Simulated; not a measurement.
# In7Te2Ag2, r2SCAN: a self-consistent calculation at fixed positions

Program: an electronic-structure code (development build), plane waves with its own PAW datasets. The cell is a known structure type with other elements put in, at an estimated volume. It was generated, and needn't be a real material.

## Input

Lengths are in Å, energies in eV and positions fractional. Keys for the starting density, mixing and convergence are left out.

```yaml
crystal:
  lattice:
    - [0.0, 3.946955, 0.0]
    - [7.890927, -1.973477, 4.853087]
    - [7.890927, 1.973477, -4.853087]
  atoms:
    - { symbol: In, position: [0.3195, 0.8195, 0.1805] }
    - { symbol: In, position: [0.94043, 0.12545, 0.24459] }
    - { symbol: In, position: [0.94043, 0.75541, 0.87455] }
    - { symbol: In, position: [0.58675, 0.73215, 0.55865] }
    - { symbol: In, position: [0.58675, 0.44135, 0.26785] }
    - { symbol: In, position: [0.73555, 0.10356, 0.63246] }
    - { symbol: In, position: [0.73555, 0.36754, 0.89644] }
    - { symbol: Te, position: [0.0836, 0.0836, 0.9164] }
    - { symbol: Te, position: [0.9824, 0.4824, 0.5176] }
    - { symbol: Ag, position: [0.2472, 0.985, 0.4906] }
    - { symbol: Ag, position: [0.2472, 0.5094, 0.015] }
kpoints:
  mp_grid: { grid: [5, 2, 2], shift: [0.5, 0.0, 0.0] }
magnetization:
  spin_polarized: false
scf:
  occupations: { method: fermi_dirac }
  lower_state_search: "off"
hamiltonian:
  pseudopotentials: { kind: paw }
  xc: r2scan
basis:
  ecutwfc: 500
```

## Result

- Free energy: -68480.6469 eV per cell, -6225.5134 eV per atom (its zero depends on the PAW datasets)
- Energy extrapolated to zero smearing: -68480.5880 eV per cell
- Valence electrons: 161
- k-points at the start of the run: 9
- Spin: not polarised

Electrons near each atom are the smooth valence density's integral over a sphere (radii in Å: In 1.40, Te 1.40, Ag 1.40). The spheres may overlap, only waves up to 11 Å⁻¹ are summed, and the values aren't ionic charges.

| Atom | Electrons |
|---|---|
| In 1 | 11.30 |
| In 2 | 11.35 |
| In 3 | 11.35 |
| In 4 | 11.33 |
| In 5 | 11.33 |
| In 6 | 11.34 |
| In 7 | 11.34 |
| Te 8 | 14.08 |
| Te 9 | 14.08 |
| Ag 10 | 18.11 |
| Ag 11 | 18.11 |

Long-wave Fourier components of the smooth valence density, as its integral over the cell times exp(-iG·r), in electrons:

| h k l | d, Å | Re | Im |
|---|---|---|---|
| 0 0 1 | 8.268 | 0.89 | 0.54 |
| 0 1 0 | 8.268 | 0.89 | -0.54 |
| 0 1 1 | 7.891 | -18.4 | 0.00 |
| 0 1 -1 | 4.853 | -15.5 | -9.45 |
| 0 1 2 | 4.625 | -0.51 | 6.46 |
| 0 2 1 | 4.625 | -0.51 | -6.46 |
| 0 0 2 | 4.134 | 31.2 | 3.61 |
| 0 2 0 | 4.134 | 31.2 | -3.61 |
| 0 2 2 | 3.946 | 25.3 | 0.00 |
| 1 0 1 | 3.829 | -5.28 | 0.00 |
| 1 -1 0 | 3.829 | -5.28 | 0.00 |
| 1 0 0 | 3.656 | 16.9 | -7.95 |
| 1 -1 1 | 3.656 | 16.9 | 7.91 |
| 1 0 2 | 3.317 | 8.28 | -7.58 |

This state isn't known to be the ground state.
